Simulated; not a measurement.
# Ti2As2Li2, r2SCAN: a self-consistent calculation at fixed positions

Program: an electronic-structure code (development build), plane waves with its own PAW datasets. The cell is a known structure type with other elements put in, at an estimated volume. It was generated, and needn't be a real material.

## Input

Lengths are in Å, energies in eV and positions fractional. Keys for the starting density, mixing and convergence are left out.

```yaml
crystal:
  lattice:
    - [1.79797092, 3.11417508, 0.0]
    - [-1.79797092, 3.11417508, 0.0]
    - [0.0, 0.0, 10.53794545]
  atoms:
    - { symbol: Ti, position: [0.0, 0.0, 0.35787], spin: 1.0 }
    - { symbol: Ti, position: [0.0, 0.0, 0.85787], spin: 1.0 }
    - { symbol: As, position: [0.33333, 0.33334, 0.4737] }
    - { symbol: As, position: [0.66667, 0.66666, 0.9737] }
    - { symbol: Li, position: [0.66667, 0.66666, 0.6437] }
    - { symbol: Li, position: [0.33333, 0.33334, 0.1437] }
kpoints:
  mp_grid: { grid: [6, 6, 2], shift: [0.0, 0.0, 0.0] }
magnetization:
  spin_polarized: true
scf:
  occupations: { method: fermi_dirac }
hamiltonian:
  pseudopotentials: { kind: paw }
  xc: r2scan
basis:
  ecutwfc: 500
```

## Result

- Free energy: -15149.5394 eV per cell, -2524.9232 eV per atom (its zero depends on the PAW datasets)
- Energy extrapolated to zero smearing: -15149.4878 eV per cell
- Valence electrons: 60
- k-points at the start of the run: 14
- Spin: collinear, with every site's spin moment under 0.01 μB

Electrons near each atom are the smooth valence density's integral over a sphere (radii in Å: Ti 1.40, As 1.40, Li 1.40). The spheres may overlap, only waves up to 11 Å⁻¹ are summed, and the values aren't ionic charges.

| Atom | Electrons |
|---|---|
| Ti 1 | 10.91 |
| Ti 2 | 10.91 |
| As 3 | 14.41 |
| As 4 | 14.41 |
| Li 5 | 2.59 |
| Li 6 | 2.59 |

Long-wave Fourier components of the smooth valence density, as its integral over the cell times exp(-iG·r), in electrons:

| h k l | d, Å | Re | Im |
|---|---|---|---|
| 0 0 2 | 5.269 | 19.3 | 23.2 |
| 0 1 0 | 3.114 | 2.52 | 0.00 |
| 1 0 0 | 3.114 | 2.52 | 0.00 |
| 1 1 0 | 3.114 | 2.52 | 0.00 |
| 0 1 1 | 2.986 | -5.31 | 15.3 |
| 0 1 -1 | 2.986 | 5.31 | 15.3 |
| 1 0 1 | 2.986 | -5.31 | 15.3 |
| 1 0 -1 | 2.986 | 5.31 | 15.3 |
| 1 1 1 | 2.986 | 5.31 | -15.3 |
| 1 1 -1 | 2.986 | -5.31 | -15.3 |
| 0 1 2 | 2.681 | -11.0 | 11.5 |
| 0 1 -2 | 2.681 | -11.0 | -11.5 |
| 1 0 2 | 2.681 | -11.0 | 11.5 |
| 1 0 -2 | 2.681 | -11.0 | -11.5 |

This state isn't known to be the ground state.
